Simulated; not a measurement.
# Rh3Bi, PBE: a self-consistent calculation at fixed positions

Program: an electronic-structure code (development build), plane waves with its own PAW datasets. The cell is a known structure type with other elements put in, then strained and with its atoms displaced. It was generated, and needn't be a real material.

## Input

Lengths are in Å, energies in eV and positions fractional. Keys for the starting density, mixing and convergence are left out.

```yaml
crystal:
  lattice:
    - [4.048429, -0.010217, -0.015434]
    - [-0.010217, 4.126603, -0.041479]
    - [-0.015434, -0.041479, 4.07482]
  atoms:
    - { symbol: Rh, position: [0.959188, 0.509095, 0.447787] }
    - { symbol: Rh, position: [0.565407, 0.998193, 0.553839] }
    - { symbol: Rh, position: [0.412392, 0.558429, 0.11766] }
    - { symbol: Bi, position: [0.030208, 0.112797, 0.944809] }
kpoints:
  mp_grid: { grid: [5, 4, 5], shift: [0.5, 0.5, 0.5] }
magnetization:
  spin_polarized: false
scf:
  occupations: { method: fermi_dirac }
  lower_state_search: "off"
hamiltonian:
  pseudopotentials: { kind: paw }
  xc: pbe
basis:
  ecutwfc: 420
```

## Result

- Free energy: -31603.0070 eV per cell, -7900.7517 eV per atom (its zero depends on the PAW datasets)
- Energy extrapolated to zero smearing: -31602.9259 eV per cell
- Valence electrons: 66
- k-points at the start of the run: 50
- Spin: not polarised

Electrons near each atom are the smooth valence density's integral over a sphere (radii in Å: Rh 1.40, Bi 1.40). The spheres may overlap, only waves up to 11 Å⁻¹ are summed, and the values aren't ionic charges.

| Atom | Electrons |
|---|---|
| Rh 1 | 16.54 |
| Rh 2 | 16.37 |
| Rh 3 | 16.52 |
| Bi 4 | 13.18 |

Long-wave Fourier components of the smooth valence density, as its integral over the cell times exp(-iG·r), in electrons:

| h k l | d, Å | Re | Im |
|---|---|---|---|
| 0 1 0 | 4.126 | -4.40 | -1.13 |
| 0 0 1 | 4.074 | -5.42 | -5.17 |
| 1 0 0 | 4.048 | -0.46 | -0.22 |
| 0 1 -1 | 2.929 | -6.10 | -18.0 |
| 1 -1 0 | 2.897 | -6.49 | 13.1 |
| 1 0 -1 | 2.883 | 3.64 | -13.8 |
| 1 1 0 | 2.882 | -4.81 | -1.97 |
| 0 1 1 | 2.870 | 2.54 | 12.7 |
| 1 0 1 | 2.861 | -3.79 | -9.66 |
| 1 1 -1 | 2.375 | 23.7 | -0.36 |
| 1 -1 1 | 2.371 | 24.9 | 5.13 |
| 1 -1 -1 | 2.351 | 21.6 | 8.43 |
| 1 1 1 | 2.332 | 25.0 | -8.69 |
| 0 2 0 | 2.063 | 19.8 | -9.83 |

This state isn't known to be the ground state.
